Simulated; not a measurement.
# Fe2Al4O8, a composed functional: a self-consistent calculation at fixed positions

Program: an electronic-structure code (development build), plane waves with its own PAW datasets. The cell is strained, with displaced atoms. It was generated, and needn't be a real material.

## Input

Lengths are in Å, energies in eV and positions fractional. Keys for the starting density, mixing and convergence are left out.

```yaml
crystal:
  lattice:
    - [0.00526, 4.014399, 4.025965]
    - [4.042667, 0.012236, 4.01899]
    - [4.029751, 3.994507, 0.025152]
  atoms:
    - { symbol: Fe, position: [0.138969, 0.123795, 0.11802] }
    - { symbol: Fe, position: [0.864926, 0.887863, 0.87743] }
    - { symbol: Al, position: [0.494904, 0.510726, 0.506985] }
    - { symbol: Al, position: [0.001756, 0.48982, 0.498944] }
    - { symbol: Al, position: [0.486306, 0.500967, 0.004936] }
    - { symbol: Al, position: [0.507143, 0.993881, 0.508001] }
    - { symbol: O, position: [0.264254, 0.258547, 0.265402] }
    - { symbol: O, position: [0.310758, 0.726518, 0.713765] }
    - { symbol: O, position: [0.262016, 0.252639, 0.721143] }
    - { symbol: O, position: [0.740696, 0.282243, 0.749887] }
    - { symbol: O, position: [0.708819, 0.26019, 0.264201] }
    - { symbol: O, position: [0.735445, 0.730068, 0.734677] }
    - { symbol: O, position: [0.268747, 0.70699, 0.267985] }
    - { symbol: O, position: [0.725907, 0.729402, 0.293378] }
kpoints:
  mp_grid: { grid: [4, 4, 4], shift: [0.0, 0.0, 0.5] }
magnetization:
  spin_polarized: false
scf:
  occupations: { method: methfessel_paxton, width: 0.0408 }
  lower_state_search: "off"
hamiltonian:
  pseudopotentials: { kind: paw }
  xc:
    exchange: { pbe: { weight: 1.0, kappa: 1.203, mu: 0.1384 } }
    correlation: pbe
basis:
  ecutwfc: 420
```

## Result

- Free energy: -15505.6159 eV per cell, -1107.5440 eV per atom (its zero depends on the PAW datasets)
- Energy extrapolated to zero smearing: -15505.6161 eV per cell
- Valence electrons: 92
- k-points at the start of the run: 32
- Spin: not polarised

Electrons near each atom are the smooth valence density's integral over a sphere (radii in Å: Fe 1.40, Al 1.40, O 0.95). The spheres may overlap, only waves up to 11 Å⁻¹ are summed, and the values aren't ionic charges.

| Atom | Electrons |
|---|---|
| Fe 1 | 16.31 |
| Fe 2 | 16.12 |
| Al 3 | 4.43 |
| Al 4 | 3.83 |
| Al 5 | 3.98 |
| Al 6 | 4.08 |
| O 7 | 5.87 |
| O 8 | 5.92 |
| O 9 | 5.85 |
| O 10 | 5.88 |
| O 11 | 5.81 |
| O 12 | 5.85 |
| O 13 | 5.85 |
| O 14 | 5.87 |

Long-wave Fourier components of the smooth valence density, as its integral over the cell times exp(-iG·r), in electrons:

| h k l | d, Å | Re | Im |
|---|---|---|---|
| 1 1 1 | 4.651 | -11.5 | 0.93 |
| 1 0 0 | 4.643 | 8.33 | -0.08 |
| 0 1 0 | 4.632 | 11.8 | -0.83 |
| 0 0 1 | 4.612 | 11.2 | 0.38 |
| 0 1 1 | 4.034 | 2.23 | -1.63 |
| 1 1 0 | 4.010 | -0.76 | -1.45 |
| 1 0 1 | 3.998 | -1.05 | 0.71 |
| 1 2 1 | 2.850 | -23.1 | 0.12 |
| 2 1 1 | 2.843 | -23.0 | 1.18 |
| 1 -1 0 | 2.842 | 23.2 | 1.58 |
| 1 0 -1 | 2.837 | 23.5 | -0.01 |
| 1 1 2 | 2.837 | -22.9 | 0.65 |
| 0 1 -1 | 2.820 | 22.9 | -2.70 |
| 1 2 2 | 2.433 | -13.7 | 0.85 |

This state isn't known to be the ground state.
